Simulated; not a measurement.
# Ni4As4Se4Ge, r2SCAN +U: a self-consistent calculation at fixed positions

Program: an electronic-structure code (development build), plane waves with its own PAW datasets. The cell is a crystal's, with a point defect. It was generated, and needn't be a real material.

## Input

Lengths are in Å, energies in eV and positions fractional. Keys for the starting density, mixing and convergence are left out.

```yaml
crystal:
  lattice:
    - [5.87669, -0.006601, -0.007299]
    - [-0.006601, 5.86409, -0.005646]
    - [-0.007299, -0.005646, 5.854287]
  atoms:
    - { symbol: Ni, position: [0.001296, 0.00176, 0.99605] }
    - { symbol: Ni, position: [0.502715, 0.998448, 0.498797] }
    - { symbol: Ni, position: [0.500664, 0.49885, 0.003603] }
    - { symbol: Ni, position: [0.99984, 0.504447, 0.499127] }
    - { symbol: As, position: [0.621678, 0.622332, 0.612794] }
    - { symbol: As, position: [0.882099, 0.379014, 0.126275] }
    - { symbol: As, position: [0.130285, 0.883683, 0.380015] }
    - { symbol: As, position: [0.372321, 0.127559, 0.879421] }
    - { symbol: Se, position: [0.387188, 0.383174, 0.374783] }
    - { symbol: Se, position: [0.112207, 0.623769, 0.875147] }
    - { symbol: Se, position: [0.87076, 0.123405, 0.619335] }
    - { symbol: Se, position: [0.618045, 0.881254, 0.119585] }
    - { symbol: Ge, position: [0.79351, 0.651397, 0.928995] }
  symmetry: { detect: false, time_reversal: true }
kpoints:
  mp_grid: { grid: [3, 3, 3], shift: [0.0, 0.5, 0.0] }
magnetization:
  spin_polarized: true
scf:
  occupations: { method: fermi_dirac }
  lower_state_search: "off"
hamiltonian:
  pseudopotentials: { kind: paw }
  xc: r2scan
  hubbard: { projectors: atomic, sites: [{ species: Ni, l: d, u_eff: 5.82 }] }
total_charge: 2
basis:
  ecutwfc: 500
```

## Result

- Free energy: -69068.8041 eV per cell, -5312.9849 eV per atom (its zero depends on the PAW datasets)
- Energy extrapolated to zero smearing: -69068.7546 eV per cell
- Valence electrons: 208
- k-points at the start of the run: 14
- Spin: collinear

Electrons near each atom are the smooth valence density's integral over a sphere (radii in Å: Ni 1.38, As 1.40, Se 1.40, Ge 1.40). The spheres may overlap, only waves up to 11 Å⁻¹ are summed, and the values aren't ionic charges. The spin moments are the program's own, from other spheres that don't overlap.

| Atom | Electrons | Spin moment, μB |
|---|---|---|
| Ni 1 | 17.87 | 0.91 |
| Ni 2 | 17.81 | 0.84 |
| Ni 3 | 18.36 | -0.39 |
| Ni 4 | 17.76 | 1.00 |
| As 5 | 14.42 | -0.04 |
| As 6 | 14.48 | -0.03 |
| As 7 | 13.92 | -0.09 |
| As 8 | 13.89 | -0.01 |
| Se 9 | 15.04 | 0.00 |
| Se 10 | 15.72 | 0.00 |
| Se 11 | 15.05 | 0.04 |
| Se 12 | 15.48 | 0.00 |
| Ge 13 | 15.54 | 0.01 |

Long-wave Fourier components of the smooth valence density, as its integral over the cell times exp(-iG·r), in electrons:

| h k l | d, Å | Re | Im |
|---|---|---|---|
| 1 0 0 | 5.877 | 2.71 | 12.6 |
| 0 1 0 | 5.864 | -7.38 | 9.96 |
| 0 0 1 | 5.854 | 10.3 | 4.34 |
| 1 -1 0 | 4.156 | 6.55 | -8.08 |
| 1 0 -1 | 4.153 | 8.72 | 3.28 |
| 0 1 -1 | 4.147 | -1.34 | 10.4 |
| 1 1 0 | 4.146 | -10.4 | -2.54 |
| 1 0 1 | 4.142 | -1.02 | 13.6 |
| 0 1 1 | 4.139 | -9.81 | 6.91 |
| 1 -1 -1 | 3.389 | 26.7 | -9.48 |
| 1 1 -1 | 3.389 | 13.7 | 0.88 |
| 1 -1 1 | 3.388 | 34.7 | -5.81 |
| 1 1 1 | 3.379 | 13.5 | -6.67 |
| 2 0 0 | 2.938 | 49.9 | 4.19 |

This state isn't known to be the ground state.
